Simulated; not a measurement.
# TaS2, PBE: a self-consistent calculation at fixed positions

Program: an electronic-structure code (development build), plane waves with its own PAW datasets. The cell is strained, with displaced atoms. It was generated, and needn't be a real material.

## Input

Lengths are in Å, energies in eV and positions fractional. Keys for the starting density, mixing and convergence are left out.

```yaml
crystal:
  lattice:
    - [1.61367, 2.794342, -0.001722]
    - [-1.616907, 2.796211, 0.00125]
    - [-0.004379, -1.864018, 5.956333]
  atoms:
    - { symbol: Ta, position: [0.003293, 0.997207, 0.010157] }
    - { symbol: S, position: [0.303042, 0.204249, 0.745545] }
    - { symbol: S, position: [0.745004, 0.74806, 0.243252] }
kpoints:
  mp_grid: { grid: [6, 6, 3], shift: [0.5, 0.5, 0.0] }
magnetization:
  spin_polarized: false
scf:
  occupations: { method: fermi_dirac }
  lower_state_search: "off"
hamiltonian:
  pseudopotentials: { kind: paw }
  xc: pbe
basis:
  ecutwfc: 420
```

## Result

- Free energy: -11738.8651 eV per cell, -3912.9550 eV per atom (its zero depends on the PAW datasets)
- Energy extrapolated to zero smearing: -11738.8453 eV per cell
- Valence electrons: 25
- k-points at the start of the run: 54
- Spin: not polarised

Electrons near each atom are the smooth valence density's integral over a sphere (radii in Å: Ta 1.40, S 1.32). The spheres may overlap, only waves up to 11 Å⁻¹ are summed, and the values aren't ionic charges.

| Atom | Electrons |
|---|---|
| Ta 1 | 11.71 |
| S 2 | 5.54 |
| S 3 | 5.75 |

Long-wave Fourier components of the smooth valence density, as its integral over the cell times exp(-iG·r), in electrons:

| h k l | d, Å | Re | Im |
|---|---|---|---|
| 0 0 1 | 5.956 | 10.7 | -0.66 |
| 0 0 2 | 2.978 | 1.25 | -1.20 |
| 0 1 0 | 2.765 | 6.56 | 0.20 |
| 1 1 -1 | 2.762 | 6.09 | 0.35 |
| 1 0 0 | 2.761 | 5.11 | 0.03 |
| 0 1 -1 | 2.669 | 1.50 | -0.02 |
| 1 0 -1 | 2.669 | 1.55 | 1.04 |
| 1 1 0 | 2.668 | 1.45 | -0.01 |
| 0 1 1 | 2.373 | 7.82 | 0.36 |
| 1 1 -2 | 2.370 | 7.78 | 0.36 |
| 1 0 1 | 2.368 | 7.66 | -0.74 |
| 1 0 -2 | 2.204 | 4.45 | 0.38 |
| 0 1 -2 | 2.202 | 3.62 | 0.53 |
| 1 1 1 | 2.202 | 3.90 | -0.26 |

This state isn't known to be the ground state.
